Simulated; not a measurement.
# YSnGeRh2, r2SCAN: a self-consistent calculation at fixed positions

Program: an electronic-structure code (development build), plane waves with its own PAW datasets. The cell is a crystal's, with a point defect. It was generated, and needn't be a real material.

## Input

Lengths are in Å, energies in eV and positions fractional. Keys for the starting density, mixing and convergence are left out.

```yaml
crystal:
  lattice:
    - [0.035835, 4.162768, 0.057154]
    - [4.28343, 0.035835, 0.029181]
    - [2.123336, 2.028211, -5.062962]
  atoms:
    - { symbol: "Y", position: [0.968457, 0.989811, 0.004256] }
    - { symbol: Sn, position: [0.392506, 0.382458, 0.228343] }
    - { symbol: Ge, position: [0.619895, 0.622156, 0.771797] }
    - { symbol: Rh, position: [0.739874, 0.257578, 0.496434] }
    - { symbol: Rh, position: [0.233165, 0.753362, 0.507339] }
kpoints:
  mp_grid: { grid: [5, 5, 4], shift: [0.5, 0.5, 0.0] }
magnetization:
  spin_polarized: false
scf:
  occupations: { method: fermi_dirac }
  lower_state_search: "off"
hamiltonian:
  pseudopotentials: { kind: paw }
  xc: r2scan
basis:
  ecutwfc: 500
```

## Result

- Free energy: -27034.9817 eV per cell, -5406.9963 eV per atom (its zero depends on the PAW datasets)
- Energy extrapolated to zero smearing: -27034.9401 eV per cell
- Valence electrons: 73
- k-points at the start of the run: 51
- Spin: not polarised

Electrons near each atom are the smooth valence density's integral over a sphere (radii in Å: Y 1.40, Sn 1.40, Ge 1.40, Rh 1.40). The spheres may overlap, only waves up to 11 Å⁻¹ are summed, and the values aren't ionic charges.

| Atom | Electrons |
|---|---|
| Y 1 | 8.80 |
| Sn 2 | 12.88 |
| Ge 3 | 13.47 |
| Rh 4 | 16.50 |
| Rh 5 | 16.45 |

Long-wave Fourier components of the smooth valence density, as its integral over the cell times exp(-iG·r), in electrons:

| h k l | d, Å | Re | Im |
|---|---|---|---|
| 0 0 1 | 5.104 | -17.5 | 0.86 |
| 0 1 0 | 3.969 | -8.92 | 1.43 |
| 0 1 1 | 3.930 | -10.1 | -0.17 |
| 1 0 0 | 3.891 | -8.63 | 2.74 |
| 1 0 1 | 3.817 | -8.73 | 1.01 |
| 1 1 1 | 3.010 | 1.34 | -0.63 |
| 1 -1 0 | 2.960 | 1.59 | -2.24 |
| 0 1 -1 | 2.682 | 14.9 | 1.65 |
| 1 0 -1 | 2.670 | 12.2 | 1.99 |
| 0 1 2 | 2.647 | 13.9 | -1.62 |
| 1 1 0 | 2.627 | 24.7 | 0.29 |
| 1 0 2 | 2.599 | 12.1 | -1.23 |
| 1 -1 -1 | 2.572 | 25.3 | 1.31 |
| 1 1 2 | 2.560 | 25.3 | 2.97 |

This state isn't known to be the ground state.
